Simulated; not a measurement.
# CuLuO4Bi2, PBEsol with spin-orbit coupling: a self-consistent calculation at fixed positions

Program: an electronic-structure code (development build), plane waves with its own PAW datasets. The cell is a known structure type with other elements put in, at an estimated volume. It was generated, and needn't be a real material.

## Input

Lengths are in Å, energies in eV and positions fractional. Keys for the starting density, mixing and convergence are left out.

```yaml
crystal:
  lattice:
    - [3.703016, 0.0, 0.0]
    - [0.0, 3.703016, 0.0]
    - [0.0, 0.0, 8.577608]
  atoms:
    - { symbol: Cu, position: [0.0, 0.0, 0.5], spin: 1, spin_axis: [0.0, 0.0, 1.0] }
    - { symbol: Lu, position: [0.0, 0.0, 0.0] }
    - { symbol: O, position: [0.5, 0.0, 0.848] }
    - { symbol: O, position: [0.0, 0.5, 0.848] }
    - { symbol: O, position: [0.5, 0.0, 0.152] }
    - { symbol: O, position: [0.0, 0.5, 0.152] }
    - { symbol: Bi, position: [0.5, 0.5, 0.7193] }
    - { symbol: Bi, position: [0.5, 0.5, 0.2807] }
kpoints:
  mp_grid: { grid: [5, 5, 2], shift: [0.5, 0.5, 0.0] }
magnetization:
  noncollinear: true
  spin_orbit: true
scf:
  occupations: { method: fermi_dirac, width: 0.0308 }
hamiltonian:
  pseudopotentials: { kind: paw_fr }
  xc: pbesol
basis:
  ecutwfc: 420
```

## Result

- Free energy: -48027.5389 eV per cell, -6003.4424 eV per atom (its zero depends on the PAW datasets)
- Energy extrapolated to zero smearing: -48027.5377 eV per cell
- Valence electrons: 98
- k-points at the start of the run: 12
- Spin: spinor wavefunctions, with every site's spin moment under 0.01 μB

Electrons near each atom are the smooth valence density's integral over a sphere (radii in Å: Cu 1.40, Lu 1.40, O 0.95, Bi 1.40). The spheres may overlap, only waves up to 11 Å⁻¹ are summed, and the values aren't ionic charges.

| Atom | Electrons |
|---|---|
| Cu 1 | 18.22 |
| Lu 2 | 23.22 |
| O 3 | 5.75 |
| O 4 | 5.75 |
| O 5 | 5.75 |
| O 6 | 5.75 |
| Bi 7 | 12.99 |
| Bi 8 | 12.99 |

Long-wave Fourier components of the smooth valence density, as its integral over the cell times exp(-iG·r), in electrons:

| h k l | d, Å | Re | Im |
|---|---|---|---|
| 0 0 1 | 8.578 | 13.5 | 0.00 |
| 0 0 2 | 4.289 | 10.4 | 0.00 |
| 0 1 0 | 3.703 | 16.0 | 0.00 |
| 1 0 0 | 3.703 | 16.0 | 0.00 |
| 0 1 1 | 3.400 | 6.63 | 0.00 |
| 0 1 -1 | 3.400 | 6.63 | 0.00 |
| 1 0 1 | 3.400 | 6.63 | 0.00 |
| 1 0 -1 | 3.400 | 6.63 | 0.00 |
| 0 0 3 | 2.859 | -6.09 | 0.00 |
| 0 1 2 | 2.803 | 44.1 | 0.00 |
| 0 1 -2 | 2.803 | 44.1 | 0.00 |
| 1 0 2 | 2.803 | 44.1 | 0.00 |
| 1 0 -2 | 2.803 | 44.1 | 0.00 |
| 1 1 0 | 2.618 | 26.5 | 0.00 |

This state isn't known to be the ground state.
